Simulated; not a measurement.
# GdSb2Si2, a composed functional: a self-consistent calculation at fixed positions

Program: an electronic-structure code (development build), plane waves with its own PAW datasets. The cell is a known structure type with other elements put in, at an estimated volume. It was generated, and needn't be a real material.

## Input

Lengths are in Å, energies in eV and positions fractional. Keys for the starting density, mixing and convergence are left out.

```yaml
crystal:
  lattice:
    - [0.0, 4.506281, 0.0]
    - [4.506281, 0.0, 0.0]
    - [2.253141, 2.253141, -5.461029]
  atoms:
    - { symbol: Gd, position: [0.0, 0.0, 0.0] }
    - { symbol: Sb, position: [0.75, 0.25, 0.5] }
    - { symbol: Sb, position: [0.25, 0.75, 0.5] }
    - { symbol: Si, position: [0.375, 0.375, 0.25] }
    - { symbol: Si, position: [0.625, 0.625, 0.75] }
kpoints:
  mp_grid: { grid: [4, 4, 4], shift: [0.0, 0.0, 0.0] }
magnetization:
  spin_polarized: false
scf:
  occupations: { method: fermi_dirac }
  lower_state_search: standard
hamiltonian:
  pseudopotentials: { kind: paw }
  xc: { exchange: r2scan, correlation: pbe }
basis:
  ecutwfc: 500
```

## Result

- Free energy: -23610.9785 eV per cell, -4722.1957 eV per atom (its zero depends on the PAW datasets)
- Energy extrapolated to zero smearing: -23610.9145 eV per cell
- Valence electrons: 56
- k-points at the start of the run: 36 (the crystal's symmetry wasn't imposed)
- Spin: not polarised

Electrons near each atom are the smooth valence density's integral over a sphere (radii in Å: Gd 1.40, Sb 1.40, Si 1.40). The spheres may overlap, only waves up to 11 Å⁻¹ are summed, and the values aren't ionic charges.

| Atom | Electrons |
|---|---|
| Gd 1 | 15.80 |
| Sb 2 | 13.31 |
| Sb 3 | 13.31 |
| Si 4 | 3.43 |
| Si 5 | 3.43 |

Long-wave Fourier components of the smooth valence density, as its integral over the cell times exp(-iG·r), in electrons:

| h k l | d, Å | Re | Im |
|---|---|---|---|
| 0 0 1 | 5.461 | -10.1 | 0.00 |
| 0 1 1 | 4.166 | 10.2 | 0.00 |
| 1 0 1 | 4.166 | 10.2 | 0.00 |
| 0 1 0 | 4.166 | 10.2 | 0.00 |
| 1 0 0 | 4.166 | 10.2 | 0.00 |
| 1 -1 0 | 3.186 | -5.00 | 0.00 |
| 1 1 1 | 3.186 | -5.00 | 0.00 |
| 0 1 2 | 2.832 | 11.3 | 0.00 |
| 1 0 2 | 2.832 | 11.3 | 0.00 |
| 0 1 -1 | 2.832 | 11.3 | 0.00 |
| 1 0 -1 | 2.832 | 11.3 | 0.00 |
| 1 1 2 | 2.752 | 26.2 | 0.00 |
| 1 -1 1 | 2.752 | 26.2 | 0.00 |
| 1 -1 -1 | 2.752 | 26.2 | 0.00 |

This state isn't known to be the ground state.
